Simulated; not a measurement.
# InLu3N, PBEsol: a self-consistent calculation at fixed positions

Program: an electronic-structure code (development build), plane waves with its own PAW datasets. The cell is strained, with displaced atoms. It was generated, and needn't be a real material.

## Input

Lengths are in Å, energies in eV and positions fractional. Keys for the starting density, mixing and convergence are left out.

```yaml
crystal:
  lattice:
    - [4.695133, 0.031382, 0.05133]
    - [0.031382, 4.655969, 0.01066]
    - [0.05133, 0.01066, 4.698315]
  atoms:
    - { symbol: In, position: [0.92584, 0.024497, 0.019109] }
    - { symbol: Lu, position: [0.487099, 0.468043, 0.001833] }
    - { symbol: Lu, position: [0.973669, 0.531472, 0.541152] }
    - { symbol: Lu, position: [0.489717, 0.969789, 0.498917] }
    - { symbol: "N", position: [0.476639, 0.521478, 0.50949] }
kpoints:
  mp_grid: { grid: [4, 4, 4], shift: [0.5, 0.5, 0.5] }
magnetization:
  spin_polarized: false
scf:
  occupations: { method: fermi_dirac, width: 0.0859 }
  lower_state_search: "off"
hamiltonian:
  pseudopotentials: { kind: paw }
  xc: pbesol
basis:
  ecutwfc: 420
```

## Result

- Free energy: -49742.9025 eV per cell, -9948.5805 eV per atom (its zero depends on the PAW datasets)
- Energy extrapolated to zero smearing: -49742.8676 eV per cell
- Valence electrons: 93
- k-points at the start of the run: 32
- Spin: not polarised

Electrons near each atom are the smooth valence density's integral over a sphere (radii in Å: In 1.40, Lu 1.40, N 1.02). The spheres may overlap, only waves up to 11 Å⁻¹ are summed, and the values aren't ionic charges.

| Atom | Electrons |
|---|---|
| In 1 | 11.64 |
| Lu 2 | 23.02 |
| Lu 3 | 23.02 |
| Lu 4 | 23.14 |
| N 5 | 4.92 |

Long-wave Fourier components of the smooth valence density, as its integral over the cell times exp(-iG·r), in electrons:

| h k l | d, Å | Re | Im |
|---|---|---|---|
| 0 0 1 | 4.697 | -14.4 | 4.02 |
| 1 0 0 | 4.694 | -16.3 | 4.41 |
| 0 1 0 | 4.656 | -14.6 | 2.91 |
| 1 0 1 | 3.357 | -6.58 | 4.89 |
| 1 1 0 | 3.328 | -6.69 | 3.63 |
| 0 1 1 | 3.314 | -7.75 | -17.9 |
| 0 1 -1 | 3.300 | -5.52 | -6.58 |
| 1 0 -1 | 3.285 | -5.95 | -2.76 |
| 1 -1 0 | 3.284 | -6.69 | -0.51 |
| 1 1 1 | 2.740 | 50.5 | 5.36 |
| 1 -1 1 | 2.707 | 50.9 | 0.22 |
| 1 1 -1 | 2.692 | 49.6 | 14.8 |
| 1 -1 -1 | 2.676 | 46.7 | 8.94 |
| 0 0 2 | 2.349 | 50.0 | -9.03 |

This state isn't known to be the ground state.
